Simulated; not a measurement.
# Na6F4H2, PBE: a self-consistent calculation at fixed positions

Program: an electronic-structure code (development build), plane waves with its own PAW datasets. The cell is a known structure type with other elements put in, then strained and with its atoms displaced. It was generated, and needn't be a real material.

## Input

Lengths are in Å, energies in eV and positions fractional. Keys for the starting density, mixing and convergence are left out.

```yaml
crystal:
  lattice:
    - [3.575254, 0.027028, 0.02364]
    - [0.070327, 9.112659, -0.02539]
    - [0.047321, -0.027178, 7.16276]
  atoms:
    - { symbol: Na, position: [0.490099, 0.002886, 0.572038] }
    - { symbol: Na, position: [0.990315, 0.288204, 0.34256] }
    - { symbol: Na, position: [0.982463, 0.740333, 0.302994] }
    - { symbol: Na, position: [0.493641, 0.007012, 0.064332] }
    - { symbol: Na, position: [0.953565, 0.726283, 0.822711] }
    - { symbol: Na, position: [0.007487, 0.276976, 0.812977] }
    - { symbol: F, position: [0.519533, 0.709806, 0.592174] }
    - { symbol: F, position: [0.529895, 0.302415, 0.064112] }
    - { symbol: F, position: [0.004911, 0.006155, 0.324822] }
    - { symbol: F, position: [0.006457, 0.998398, 0.826781] }
    - { symbol: H, position: [0.48206, 0.723066, 0.076823] }
    - { symbol: H, position: [0.516651, 0.266333, 0.577533] }
kpoints:
  mp_grid: { grid: [5, 2, 3], shift: [0.5, 0.5, 0.0] }
magnetization:
  spin_polarized: false
scf:
  occupations: { method: fermi_dirac }
  lower_state_search: "off"
hamiltonian:
  pseudopotentials: { kind: paw }
  xc: pbe
basis:
  ecutwfc: 420
```

## Result

- Free energy: -12193.2520 eV per cell, -1016.1043 eV per atom (its zero depends on the PAW datasets)
- Energy extrapolated to zero smearing: -12193.2520 eV per cell
- Valence electrons: 84
- k-points at the start of the run: 15
- Spin: not polarised

Electrons near each atom are the smooth valence density's integral over a sphere (radii in Å: Na 1.40, F 0.96, H 0.66). The spheres may overlap, only waves up to 11 Å⁻¹ are summed, and the values aren't ionic charges.

| Atom | Electrons |
|---|---|
| Na 1 | 8.21 |
| Na 2 | 8.16 |
| Na 3 | 8.19 |
| Na 4 | 8.20 |
| Na 5 | 8.22 |
| Na 6 | 8.19 |
| F 7 | 6.65 |
| F 8 | 6.64 |
| F 9 | 6.67 |
| F 10 | 6.67 |
| H 11 | 0.60 |
| H 12 | 0.61 |

Long-wave Fourier components of the smooth valence density, as its integral over the cell times exp(-iG·r), in electrons:

| h k l | d, Å | Re | Im |
|---|---|---|---|
| 0 1 0 | 9.112 | 21.4 | -0.32 |
| 0 0 1 | 7.162 | 0.44 | 1.74 |
| 0 1 -1 | 5.649 | 3.94 | -7.41 |
| 0 1 1 | 5.612 | -4.53 | -7.37 |
| 0 2 0 | 4.556 | -13.5 | 2.26 |
| 0 2 -1 | 3.856 | -3.44 | 5.12 |
| 0 2 1 | 3.832 | 4.35 | 2.86 |
| 0 0 2 | 3.581 | -7.63 | 9.05 |
| 1 0 0 | 3.575 | 11.9 | 3.64 |
| 1 1 0 | 3.345 | -4.71 | -2.07 |
| 0 1 -2 | 3.341 | 0.19 | -2.69 |
| 0 1 2 | 3.325 | 4.91 | -5.20 |
| 1 -1 0 | 3.311 | -0.48 | -2.03 |
| 1 0 1 | 3.216 | -1.28 | -0.59 |

This state isn't known to be the ground state.
